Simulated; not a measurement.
# Te6AuZn, r2SCAN: a self-consistent calculation at fixed positions

Program: an electronic-structure code (development build), plane waves with its own PAW datasets. The cell is a known structure type with other elements put in, at an estimated volume. It was generated, and needn't be a real material.

## Input

Lengths are in Å, energies in eV and positions fractional. Keys for the starting density, mixing and convergence are left out.

```yaml
crystal:
  lattice:
    - [3.399945, 5.888869, 0.0]
    - [-3.399945, 5.888869, 0.0]
    - [0.0, -3.925913, 6.268715]
  atoms:
    - { symbol: Te, position: [0.244, 0.624, 0.775] }
    - { symbol: Te, position: [0.907, 0.244, 0.775] }
    - { symbol: Te, position: [0.624, 0.907, 0.775] }
    - { symbol: Te, position: [0.756, 0.376, 0.225] }
    - { symbol: Te, position: [0.093, 0.756, 0.225] }
    - { symbol: Te, position: [0.376, 0.093, 0.225] }
    - { symbol: Au, position: [0.0, 0.0, 0.0] }
    - { symbol: Zn, position: [0.5, 0.5, 0.5] }
kpoints:
  mp_grid: { grid: [3, 3, 3], shift: [0.0, 0.0, 0.5] }
magnetization:
  spin_polarized: false
scf:
  occupations: { method: fermi_dirac }
  lower_state_search: "off"
hamiltonian:
  pseudopotentials: { kind: paw }
  xc: r2scan
basis:
  ecutwfc: 500
```

## Result

- Free energy: -58454.0549 eV per cell, -7306.7569 eV per atom (its zero depends on the PAW datasets)
- Energy extrapolated to zero smearing: -58453.9490 eV per cell
- Valence electrons: 127
- k-points at the start of the run: 6
- Spin: not polarised

Electrons near each atom are the smooth valence density's integral over a sphere (radii in Å: Te 1.40, Au 1.40, Zn 1.40). The spheres may overlap, only waves up to 11 Å⁻¹ are summed, and the values aren't ionic charges.

| Atom | Electrons |
|---|---|
| Te 1 | 14.03 |
| Te 2 | 14.03 |
| Te 3 | 14.03 |
| Te 4 | 14.03 |
| Te 5 | 14.03 |
| Te 6 | 14.03 |
| Au 7 | 18.46 |
| Zn 8 | 11.09 |

Long-wave Fourier components of the smooth valence density, as its integral over the cell times exp(-iG·r), in electrons:

| h k l | d, Å | Re | Im |
|---|---|---|---|
| 0 0 1 | 6.269 | 18.9 | 0.00 |
| 1 1 -1 | 5.620 | 9.93 | 0.00 |
| 0 1 0 | 5.620 | 9.93 | 0.00 |
| 1 0 0 | 5.620 | 9.93 | 0.00 |
| 0 1 -1 | 4.991 | 32.8 | 0.00 |
| 1 1 0 | 4.991 | 32.8 | 0.00 |
| 1 0 -1 | 4.991 | 32.8 | 0.00 |
| 1 1 -2 | 3.674 | 17.8 | 0.00 |
| 0 1 1 | 3.674 | 17.8 | 0.00 |
| 1 0 1 | 3.674 | 17.8 | 0.00 |
| 1 2 -1 | 3.400 | -8.19 | 0.00 |
| 1 -1 0 | 3.400 | -8.19 | 0.00 |
| 2 1 -1 | 3.400 | -8.19 | 0.00 |
| 0 1 -2 | 3.170 | 2.10 | 0.00 |

This state isn't known to be the ground state.
